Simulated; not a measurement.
# Mg2Sb2BaSBeO4, a composed functional: a self-consistent calculation at fixed positions

Program: an electronic-structure code (development build), plane waves with its own PAW datasets. The cell is a stack of two films. It was generated, and needn't be a real material.

## Input

Lengths are in Å, energies in eV and positions fractional. Keys for the starting density, mixing and convergence are left out.

```yaml
crystal:
  lattice:
    - [4.646526, -0.019799, 0.15003]
    - [2.210889, 4.031025, 0.142549]
    - [0.413935, 0.228278, 13.228535]
  atoms:
    - { symbol: Mg, position: [0.310949, 0.135392, 0.466036] }
    - { symbol: Mg, position: [0.665569, 0.440497, 0.314896] }
    - { symbol: Sb, position: [0.304456, 0.115209, 0.256879] }
    - { symbol: Sb, position: [0.637732, 0.46722, 0.554316] }
    - { symbol: Ba, position: [0.988837, 0.799604, 0.084381] }
    - { symbol: S, position: [0.812991, 0.452388, 0.833664] }
    - { symbol: Be, position: [0.46452, 0.11417, 0.896557] }
    - { symbol: O, position: [0.519039, 0.825007, 0.826349] }
    - { symbol: O, position: [0.096835, 0.42033, 0.867108] }
    - { symbol: O, position: [0.68285, 0.276476, 0.903811] }
    - { symbol: O, position: [0.8272, 0.304879, 0.734438] }
kpoints:
  mp_grid: { grid: [5, 5, 2], shift: [0.5, 0.0, 0.0] }
magnetization:
  spin_polarized: false
scf:
  occupations: { method: fermi_dirac }
  lower_state_search: "off"
hamiltonian:
  pseudopotentials: { kind: paw }
  xc: { exchange: { b88: 0.85, pbe: 0.15 }, correlation: vwn5 }
basis:
  ecutwfc: 420
```

## Result

- Free energy: -26355.8694 eV per cell, -2395.9881 eV per atom (its zero depends on the PAW datasets)
- Energy extrapolated to zero smearing: -26355.7847 eV per cell
- Valence electrons: 92
- k-points at the start of the run: 26
- Spin: not polarised

Electrons near each atom are the smooth valence density's integral over a sphere (radii in Å: Mg 1.40, Sb 1.40, Ba 1.40, S 1.32, Be 1.31, O 0.95). The spheres may overlap, only waves up to 11 Å⁻¹ are summed, and the values aren't ionic charges.

| Atom | Electrons |
|---|---|
| Mg 1 | 8.89 |
| Mg 2 | 8.94 |
| Sb 3 | 13.36 |
| Sb 4 | 13.06 |
| Ba 5 | 7.38 |
| S 6 | 10.17 |
| Be 7 | 4.06 |
| O 8 | 5.88 |
| O 9 | 6.20 |
| O 10 | 6.10 |
| O 11 | 5.89 |

Long-wave Fourier components of the smooth valence density, as its integral over the cell times exp(-iG·r), in electrons:

| h k l | d, Å | Re | Im |
|---|---|---|---|
| 0 0 1 | 13.202 | -4.47 | -0.44 |
| 0 0 2 | 6.601 | -6.62 | 16.3 |
| 0 0 3 | 4.401 | -16.7 | 16.8 |
| 1 0 0 | 4.081 | -12.9 | 7.50 |
| 0 1 0 | 4.038 | -10.0 | -22.8 |
| 1 1 0 | 3.964 | -1.68 | -23.5 |
| 1 0 1 | 3.943 | -2.20 | 3.88 |
| 0 1 1 | 3.900 | 4.00 | -3.18 |
| 1 1 1 | 3.875 | -0.28 | 20.5 |
| 1 0 -1 | 3.857 | 29.7 | -2.99 |
| 0 1 -1 | 3.825 | 6.77 | 21.4 |
| 1 1 -1 | 3.723 | -6.51 | 6.47 |
| 1 0 2 | 3.534 | -0.12 | -5.34 |
| 1 1 2 | 3.513 | 13.2 | 1.69 |

This state isn't known to be the ground state.
